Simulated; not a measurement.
# Ce4Cr4Ge11, a composed functional: a self-consistent calculation at fixed positions

Program: an electronic-structure code (development build), plane waves with its own PAW datasets. The cell is a crystal's, with a point defect. It was generated, and needn't be a real material.

## Input

Lengths are in Å, energies in eV and positions fractional. Keys for the starting density, mixing and convergence are left out.

```yaml
crystal:
  lattice:
    - [6.152862, 0.005251, -0.007745]
    - [-3.07909, 5.322663, 5.718135]
    - [3.064678, -5.314827, 5.703096]
  atoms:
    - { symbol: Ce, position: [0.345584, 0.703676, 0.047051] }
    - { symbol: Ce, position: [0.347334, 0.213222, 0.53046] }
    - { symbol: Ce, position: [0.647026, 0.762018, 0.441997] }
    - { symbol: Ce, position: [0.720286, 0.297947, 0.928378] }
    - { symbol: Cr, position: [0.983295, 0.001821, 0.003707] }
    - { symbol: Cr, position: [0.010712, 0.502995, 0.49688] }
    - { symbol: Cr, position: [0.96239, 0.219111, 0.267785] }
    - { symbol: Cr, position: [0.972585, 0.748897, 0.755798] }
    - { symbol: Ge, position: [0.184242, 0.810477, 0.436677] }
    - { symbol: Ge, position: [0.792587, 0.47886, 0.27694] }
    - { symbol: Ge, position: [0.767649, 0.962914, 0.790996] }
    - { symbol: Ge, position: [0.59637, 0.029088, 0.215455] }
    - { symbol: Ge, position: [0.605117, 0.53671, 0.716523] }
    - { symbol: Ge, position: [0.788997, 0.711765, 0.071451] }
    - { symbol: Ge, position: [0.76962, 0.170859, 0.58349] }
    - { symbol: Ge, position: [0.229692, 0.031812, 0.206694] }
    - { symbol: Ge, position: [0.213524, 0.524906, 0.707922] }
    - { symbol: Ge, position: [0.381045, 0.47055, 0.289648] }
    - { symbol: Ge, position: [0.419547, 0.986056, 0.772335] }
kpoints:
  mp_grid: { grid: [4, 3, 3], shift: [0.5, 0.5, 0.5] }
magnetization:
  spin_polarized: false
scf:
  occupations: { method: fermi_dirac }
  lower_state_search: "off"
hamiltonian:
  pseudopotentials: { kind: paw }
  xc: { exchange: { rpbe: 0.26, slater: 0.74 }, correlation: lyp }
basis:
  ecutwfc: 420
```

## Result

- Free energy: -85177.1599 eV per cell, -4483.0084 eV per atom (its zero depends on the PAW datasets)
- Energy extrapolated to zero smearing: -85176.6541 eV per cell
- Valence electrons: 258
- k-points at the start of the run: 18
- Spin: not polarised

Electrons near each atom are the smooth valence density's integral over a sphere (radii in Å: Ce 1.40, Cr 1.40, Ge 1.40). The spheres may overlap, only waves up to 11 Å⁻¹ are summed, and the values aren't ionic charges.

| Atom | Electrons |
|---|---|
| Ce 1 | 9.39 |
| Ce 2 | 9.36 |
| Ce 3 | 9.40 |
| Ce 4 | 9.34 |
| Cr 5 | 13.43 |
| Cr 6 | 13.53 |
| Cr 7 | 13.33 |
| Cr 8 | 13.45 |
| Ge 9 | 13.14 |
| Ge 10 | 13.12 |
| Ge 11 | 13.31 |
| Ge 12 | 13.34 |
| Ge 13 | 13.13 |
| Ge 14 | 13.29 |
| Ge 15 | 13.36 |
| Ge 16 | 13.18 |
| Ge 17 | 13.16 |
| Ge 18 | 13.20 |
| Ge 19 | 13.32 |

Long-wave Fourier components of the smooth valence density, as its integral over the cell times exp(-iG·r), in electrons:

| h k l | d, Å | Re | Im |
|---|---|---|---|
| 0 1 0 | 7.792 | 7.49 | 14.1 |
| 0 0 1 | 7.781 | -13.3 | -4.82 |
| 0 1 1 | 5.711 | 11.4 | 11.5 |
| 1 -1 0 | 5.423 | -9.26 | -1.63 |
| 1 0 1 | 5.411 | -9.90 | 12.5 |
| 1 0 0 | 5.331 | 10.5 | 19.5 |
| 1 -1 1 | 5.323 | 20.9 | -7.53 |
| 0 1 -1 | 5.321 | 41.4 | 10.8 |
| 1 -1 -1 | 3.900 | 25.8 | 2.62 |
| 1 -2 0 | 3.899 | -25.4 | -14.6 |
| 0 2 0 | 3.896 | 36.2 | -16.3 |
| 1 1 1 | 3.894 | -27.3 | -4.62 |
| 0 0 2 | 3.890 | -38.4 | -6.65 |
| 1 0 2 | 3.888 | 22.5 | 1.64 |

This state isn't known to be the ground state.
